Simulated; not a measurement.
# Yb2Ge4Pd4, PBE: a self-consistent calculation at fixed positions

Program: an electronic-structure code (development build), plane waves with its own PAW datasets. The cell is strained, with displaced atoms. It was generated, and needn't be a real material.

## Input

Lengths are in Å, energies in eV and positions fractional. Keys for the starting density, mixing and convergence are left out.

```yaml
crystal:
  lattice:
    - [-2.101496, 6.467854, 4.745815]
    - [4.163029, -0.037153, 0.030626]
    - [2.027191, 2.213482, -4.851577]
  atoms:
    - { symbol: Yb, position: [0.00693, 0.014296, 0.000961] }
    - { symbol: Yb, position: [0.506135, 0.023562, 0.50057] }
    - { symbol: Ge, position: [0.191289, 0.365077, 0.445706] }
    - { symbol: Ge, position: [0.697202, 0.390581, 0.948895] }
    - { symbol: Ge, position: [0.313909, 0.624315, 0.063353] }
    - { symbol: Ge, position: [0.80759, 0.5945, 0.556735] }
    - { symbol: Pd, position: [0.365197, 0.253653, 0.871641] }
    - { symbol: Pd, position: [0.870503, 0.251916, 0.379093] }
    - { symbol: Pd, position: [0.127387, 0.76833, 0.623838] }
    - { symbol: Pd, position: [0.614224, 0.739588, 0.117261] }
kpoints:
  mp_grid: { grid: [3, 5, 4], shift: [0.5, 0.0, 0.5] }
magnetization:
  spin_polarized: false
scf:
  occupations: { method: fermi_dirac }
  lower_state_search: "off"
hamiltonian:
  pseudopotentials: { kind: paw }
  xc: pbe
basis:
  ecutwfc: 420
```

## Result

- Free energy: -72667.5830 eV per cell, -7266.7583 eV per atom (its zero depends on the PAW datasets)
- Energy extrapolated to zero smearing: -72667.4153 eV per cell
- Valence electrons: 176
- k-points at the start of the run: 30
- Spin: not polarised

Electrons near each atom are the smooth valence density's integral over a sphere (radii in Å: Yb 1.40, Ge 1.40, Pd 1.40). The spheres may overlap, only waves up to 11 Å⁻¹ are summed, and the values aren't ionic charges.

| Atom | Electrons |
|---|---|
| Yb 1 | 22.02 |
| Yb 2 | 22.01 |
| Ge 3 | 13.44 |
| Ge 4 | 13.36 |
| Ge 5 | 13.47 |
| Ge 6 | 13.43 |
| Pd 7 | 17.63 |
| Pd 8 | 17.68 |
| Pd 9 | 17.62 |
| Pd 10 | 17.65 |

Long-wave Fourier components of the smooth valence density, as its integral over the cell times exp(-iG·r), in electrons:

| h k l | d, Å | Re | Im |
|---|---|---|---|
| 1 0 0 | 7.847 | -0.57 | -1.14 |
| 0 0 1 | 5.240 | -0.18 | 0.23 |
| 1 0 -1 | 4.839 | -20.4 | -2.86 |
| 1 0 1 | 3.997 | 8.14 | -0.65 |
| 2 0 0 | 3.923 | 3.56 | -2.07 |
| 0 1 0 | 3.844 | 4.59 | -5.87 |
| 1 -1 -1 | 3.804 | 9.57 | 3.96 |
| 1 -1 0 | 3.725 | 1.16 | -2.62 |
| 0 1 1 | 3.659 | -1.21 | 5.51 |
| 2 0 -1 | 3.503 | 0.85 | 2.11 |
| 1 1 0 | 3.231 | 2.50 | -5.39 |
| 2 -1 -1 | 3.227 | -0.74 | 1.47 |
| 2 -1 0 | 3.030 | 24.9 | -5.95 |
| 1 1 1 | 2.978 | 24.0 | -6.59 |

This state isn't known to be the ground state.
